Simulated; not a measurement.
# Au4Ho, PBE: a self-consistent calculation at fixed positions

Program: an electronic-structure code (development build), plane waves with its own PAW datasets. The cell is disordered. It was generated, and needn't be a real material.

## Input

Lengths are in Å, energies in eV and positions fractional. Keys for the starting density, mixing and convergence are left out.

```yaml
crystal:
  lattice:
    - [4.584107, -0.073473, 0.34442]
    - [0.235635, 4.548301, 0.387366]
    - [1.158138, 0.622065, 4.871206]
  atoms:
    - { symbol: Au, position: [0.165495, 0.974246, 0.531551] }
    - { symbol: Au, position: [0.992606, 0.43564, 0.746833] }
    - { symbol: Au, position: [0.362172, 0.46399, 0.173958] }
    - { symbol: Au, position: [0.500857, 0.187334, 0.762455] }
    - { symbol: Ho, position: [0.787537, 0.902088, 0.188642] }
kpoints:
  mp_grid: { grid: [4, 4, 4], shift: [0.5, 0.0, 0.0] }
magnetization:
  spin_polarized: false
scf:
  occupations: { method: fermi_dirac }
  lower_state_search: "off"
hamiltonian:
  pseudopotentials: { kind: paw }
  xc: pbe
basis:
  ecutwfc: 420
```

## Result

- Free energy: -63914.6546 eV per cell, -12782.9309 eV per atom (its zero depends on the PAW datasets)
- Energy extrapolated to zero smearing: -63914.2781 eV per cell
- Valence electrons: 97
- k-points at the start of the run: 32
- Spin: not polarised

Electrons near each atom are the smooth valence density's integral over a sphere (radii in Å: Au 1.40, Ho 1.40). The spheres may overlap, only waves up to 11 Å⁻¹ are summed, and the values aren't ionic charges.

| Atom | Electrons |
|---|---|
| Au 1 | 18.22 |
| Au 2 | 18.18 |
| Au 3 | 17.98 |
| Au 4 | 18.15 |
| Ho 5 | 18.99 |

Long-wave Fourier components of the smooth valence density, as its integral over the cell times exp(-iG·r), in electrons:

| h k l | d, Å | Re | Im |
|---|---|---|---|
| 0 0 1 | 4.703 | -0.68 | 4.37 |
| 0 1 0 | 4.461 | 5.76 | -11.1 |
| 1 0 0 | 4.386 | 1.69 | -7.39 |
| 1 0 1 | 3.825 | -4.88 | 18.7 |
| 0 1 1 | 3.650 | 8.96 | -5.58 |
| 1 -1 0 | 3.167 | 8.52 | -1.80 |
| 1 1 1 | 3.151 | 10.4 | 5.79 |
| 1 1 0 | 3.090 | -7.23 | 20.1 |
| 0 1 -1 | 2.938 | -31.2 | 3.28 |
| 1 0 -1 | 2.817 | -14.2 | 5.59 |
| 1 -1 1 | 2.707 | 24.8 | -14.7 |
| 1 -1 -1 | 2.553 | -16.6 | 41.9 |
| 1 0 2 | 2.389 | 4.75 | -12.2 |
| 0 0 2 | 2.352 | -22.8 | -17.5 |

This state isn't known to be the ground state.
